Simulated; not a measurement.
# Hg7TiO4Cl4, PBE: a self-consistent calculation at fixed positions

Program: an electronic-structure code (development build), plane waves with its own PAW datasets. The cell is a crystal's, with a point defect. It was generated, and needn't be a real material.

## Input

Lengths are in Å, energies in eV and positions fractional. Keys for the starting density, mixing and convergence are left out.

```yaml
crystal:
  lattice:
    - [0.021295, 6.020787, -0.031442]
    - [2.142676, -3.032552, 5.737121]
    - [7.78198, 0.057288, -5.709617]
  atoms:
    - { symbol: Hg, position: [0.491787, 0.499397, 0.503171] }
    - { symbol: Ti, position: [0.997651, 0.502439, 0.001079] }
    - { symbol: Hg, position: [0.589923, 0.006317, 0.752163] }
    - { symbol: Hg, position: [0.400861, 0.982416, 0.24276] }
    - { symbol: Hg, position: [0.243725, 0.098976, 0.893576] }
    - { symbol: Hg, position: [0.150457, 0.899601, 0.601075] }
    - { symbol: Hg, position: [0.752702, 0.914414, 0.106343] }
    - { symbol: Hg, position: [0.845098, 0.095735, 0.397167] }
    - { symbol: O, position: [0.253545, 0.155629, 0.436648] }
    - { symbol: O, position: [0.092086, 0.840203, 0.069283] }
    - { symbol: O, position: [0.749921, 0.849483, 0.562578] }
    - { symbol: O, position: [0.904693, 0.160049, 0.928643] }
    - { symbol: Cl, position: [0.500594, 0.398564, 0.157932] }
    - { symbol: Cl, position: [0.099264, 0.614035, 0.359404] }
    - { symbol: Cl, position: [0.506424, 0.61756, 0.858786] }
    - { symbol: Cl, position: [0.898813, 0.396667, 0.645682] }
kpoints:
  mp_grid: { grid: [4, 3, 2], shift: [0.5, 0.0, 0.0] }
magnetization:
  spin_polarized: false
scf:
  occupations: { method: fermi_dirac }
  lower_state_search: "off"
hamiltonian:
  pseudopotentials: { kind: paw }
  xc: pbe
basis:
  ecutwfc: 420
```

## Result

- Free energy: -105779.3610 eV per cell, -6611.2101 eV per atom (its zero depends on the PAW datasets)
- Energy extrapolated to zero smearing: -105779.2171 eV per cell
- Valence electrons: 204
- k-points at the start of the run: 12
- Spin: not polarised

Electrons near each atom are the smooth valence density's integral over a sphere (radii in Å: Hg 1.40, Ti 1.40, O 0.95, Cl 1.28). The spheres may overlap, only waves up to 11 Å⁻¹ are summed, and the values aren't ionic charges.

| Atom | Electrons |
|---|---|
| Hg 1 | 18.56 |
| Ti 2 | 10.55 |
| Hg 3 | 18.56 |
| Hg 4 | 18.57 |
| Hg 5 | 18.51 |
| Hg 6 | 18.52 |
| Hg 7 | 18.54 |
| Hg 8 | 18.50 |
| O 9 | 5.53 |
| O 10 | 5.57 |
| O 11 | 5.52 |
| O 12 | 5.57 |
| Cl 13 | 6.14 |
| Cl 14 | 6.18 |
| Cl 15 | 6.15 |
| Cl 16 | 6.16 |

Long-wave Fourier components of the smooth valence density, as its integral over the cell times exp(-iG·r), in electrons:

| h k l | d, Å | Re | Im |
|---|---|---|---|
| 0 0 1 | 9.294 | -7.96 | -0.08 |
| 0 1 0 | 5.887 | 58.9 | 1.15 |
| 0 1 -1 | 5.719 | 5.52 | -0.07 |
| 1 -1 0 | 5.370 | 3.11 | 1.56 |
| 1 0 0 | 5.351 | -8.07 | -0.86 |
| 1 -1 1 | 4.941 | -1.15 | 0.90 |
| 1 0 -1 | 4.883 | 0.67 | 0.88 |
| 0 0 2 | 4.647 | 18.3 | -1.17 |
| 0 1 1 | 4.459 | 10.2 | -1.13 |
| 1 0 1 | 4.426 | 13.1 | 0.70 |
| 1 -1 -1 | 4.404 | -15.3 | -0.52 |
| 0 1 -2 | 4.247 | -64.7 | 0.16 |
| 1 -1 2 | 3.769 | 26.7 | 2.27 |
| 1 0 -2 | 3.724 | 16.8 | -1.35 |

This state isn't known to be the ground state.
